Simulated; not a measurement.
# Pb2Br6H, PBEsol: a self-consistent calculation at fixed positions

Program: an electronic-structure code (development build), plane waves with its own PAW datasets. The cell is a known structure type with other elements put in, then strained and with its atoms displaced. It was generated, and needn't be a real material.

## Input

Lengths are in Å, energies in eV and positions fractional. Keys for the starting density, mixing and convergence are left out.

```yaml
crystal:
  lattice:
    - [-0.003358, 5.06793, 5.100601]
    - [5.084409, 0.010833, 5.08641]
    - [5.107615, 5.076945, -0.012373]
  atoms:
    - { symbol: Pb, position: [0.231076, 0.268457, 0.213198] }
    - { symbol: Pb, position: [0.746879, 0.772967, 0.775192] }
    - { symbol: Br, position: [0.750418, 0.20967, 0.253823] }
    - { symbol: Br, position: [0.214759, 0.747079, 0.246342] }
    - { symbol: Br, position: [0.18126, 0.823236, 0.754995] }
    - { symbol: Br, position: [0.792387, 0.219751, 0.77305] }
    - { symbol: Br, position: [0.211586, 0.244643, 0.773833] }
    - { symbol: Br, position: [0.814683, 0.685891, 0.251121] }
    - { symbol: H, position: [0.995664, 0.023377, 0.010438] }
kpoints:
  mp_grid: { grid: [3, 3, 3], shift: [0.5, 0.5, 0.5] }
magnetization:
  spin_polarized: false
scf:
  occupations: { method: fermi_dirac }
  lower_state_search: "off"
hamiltonian:
  pseudopotentials: { kind: paw }
  xc: pbesol
basis:
  ecutwfc: 420
```

## Result

- Free energy: -39945.1640 eV per cell, -4438.3516 eV per atom (its zero depends on the PAW datasets)
- Energy extrapolated to zero smearing: -39945.0687 eV per cell
- Valence electrons: 71
- k-points at the start of the run: 14
- Spin: not polarised

Electrons near each atom are the smooth valence density's integral over a sphere (radii in Å: Pb 1.40, Br 1.40, H 0.66). The spheres may overlap, only waves up to 11 Å⁻¹ are summed, and the values aren't ionic charges.

| Atom | Electrons |
|---|---|
| Pb 1 | 11.66 |
| Pb 2 | 11.63 |
| Br 3 | 5.95 |
| Br 4 | 5.95 |
| Br 5 | 5.96 |
| Br 6 | 5.95 |
| Br 7 | 5.98 |
| Br 8 | 5.97 |
| H 9 | 0.38 |

Long-wave Fourier components of the smooth valence density, as its integral over the cell times exp(-iG·r), in electrons:

| h k l | d, Å | Re | Im |
|---|---|---|---|
| 0 0 1 | 5.892 | 6.89 | -0.11 |
| 1 0 0 | 5.878 | 10.5 | 0.23 |
| 1 1 1 | 5.873 | -0.08 | 0.15 |
| 0 1 0 | 5.857 | 3.86 | -0.92 |
| 1 1 0 | 5.100 | -10.2 | 1.83 |
| 0 1 1 | 5.098 | -9.26 | 4.89 |
| 1 0 1 | 5.067 | -9.60 | -1.16 |
| 1 0 -1 | 3.615 | 11.0 | -0.82 |
| 1 1 2 | 3.601 | 9.13 | -0.34 |
| 1 2 1 | 3.596 | 10.5 | -3.80 |
| 2 1 1 | 3.595 | 10.5 | 3.03 |
| 0 1 -1 | 3.594 | 9.91 | -6.82 |
| 1 -1 0 | 3.587 | 10.6 | 0.46 |
| 0 1 2 | 3.080 | -5.07 | 0.66 |

This state isn't known to be the ground state.
